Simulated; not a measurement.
# F6TiLu, PBE: a self-consistent calculation at fixed positions

Program: an electronic-structure code (development build), plane waves with its own PAW datasets. The cell is a known structure type with other elements put in, at an estimated volume. It was generated, and needn't be a real material.

## Input

Lengths are in Å, energies in eV and positions fractional. Keys for the starting density, mixing and convergence are left out.

```yaml
crystal:
  lattice:
    - [5.191037, 0.0, 0.0]
    - [-2.475038, 4.564149, 0.0]
    - [-0.126537, -3.015057, 4.846406]
  atoms:
    - { symbol: F, position: [0.5802, 0.4397, 0.7236] }
    - { symbol: F, position: [0.4198, 0.5603, 0.2764] }
    - { symbol: Ti, position: [0.5, 0.0, 0.5] }
    - { symbol: F, position: [0.2685, 0.8775, 0.7277] }
    - { symbol: F, position: [0.7315, 0.1225, 0.2723] }
    - { symbol: F, position: [0.8632, 0.1258, 0.7329] }
    - { symbol: F, position: [0.1368, 0.8742, 0.2671] }
    - { symbol: Lu, position: [0.0, 0.0, 0.0] }
kpoints:
  mp_grid: { grid: [4, 5, 4], shift: [0.0, 0.5, 0.5] }
magnetization:
  spin_polarized: false
scf:
  occupations: { method: cold, width: 0.1399 }
  lower_state_search: "off"
hamiltonian:
  pseudopotentials: { kind: paw }
  xc: pbe
basis:
  ecutwfc: 420
```

## Result

- Free energy: -22093.7664 eV per cell, -2761.7208 eV per atom (its zero depends on the PAW datasets)
- Energy extrapolated to zero smearing: -22093.7410 eV per cell
- Valence electrons: 79
- k-points at the start of the run: 40
- Spin: not polarised

Electrons near each atom are the smooth valence density's integral over a sphere (radii in Å: F 0.96, Ti 1.40, Lu 1.40). The spheres may overlap, only waves up to 11 Å⁻¹ are summed, and the values aren't ionic charges.

| Atom | Electrons |
|---|---|
| F 1 | 6.76 |
| F 2 | 6.76 |
| Ti 3 | 12.37 |
| F 4 | 6.76 |
| F 5 | 6.76 |
| F 6 | 6.77 |
| F 7 | 6.77 |
| Lu 8 | 22.89 |

Long-wave Fourier components of the smooth valence density, as its integral over the cell times exp(-iG·r), in electrons:

| h k l | d, Å | Re | Im |
|---|---|---|---|
| 0 0 1 | 4.846 | 6.10 | 0.00 |
| 0 1 -1 | 4.348 | 6.07 | 0.00 |
| 1 0 0 | 4.347 | 6.92 | 0.00 |
| 1 -1 0 | 4.278 | 8.40 | 0.00 |
| 0 1 0 | 3.875 | 33.8 | 0.00 |
| 1 0 -1 | 3.875 | 31.8 | 0.00 |
| 1 -1 1 | 3.783 | 32.4 | 0.00 |
| 0 1 -2 | 2.835 | 19.0 | 0.00 |
| 1 0 1 | 2.835 | 21.9 | 0.00 |
| 1 -1 -1 | 2.833 | 19.4 | 0.00 |
| 1 1 -1 | 2.656 | 10.4 | 0.00 |
| 1 -2 1 | 2.595 | 8.16 | 0.00 |
| 2 -1 0 | 2.595 | 6.81 | 0.00 |
| 0 1 1 | 2.459 | 12.5 | 0.00 |

This state isn't known to be the ground state.
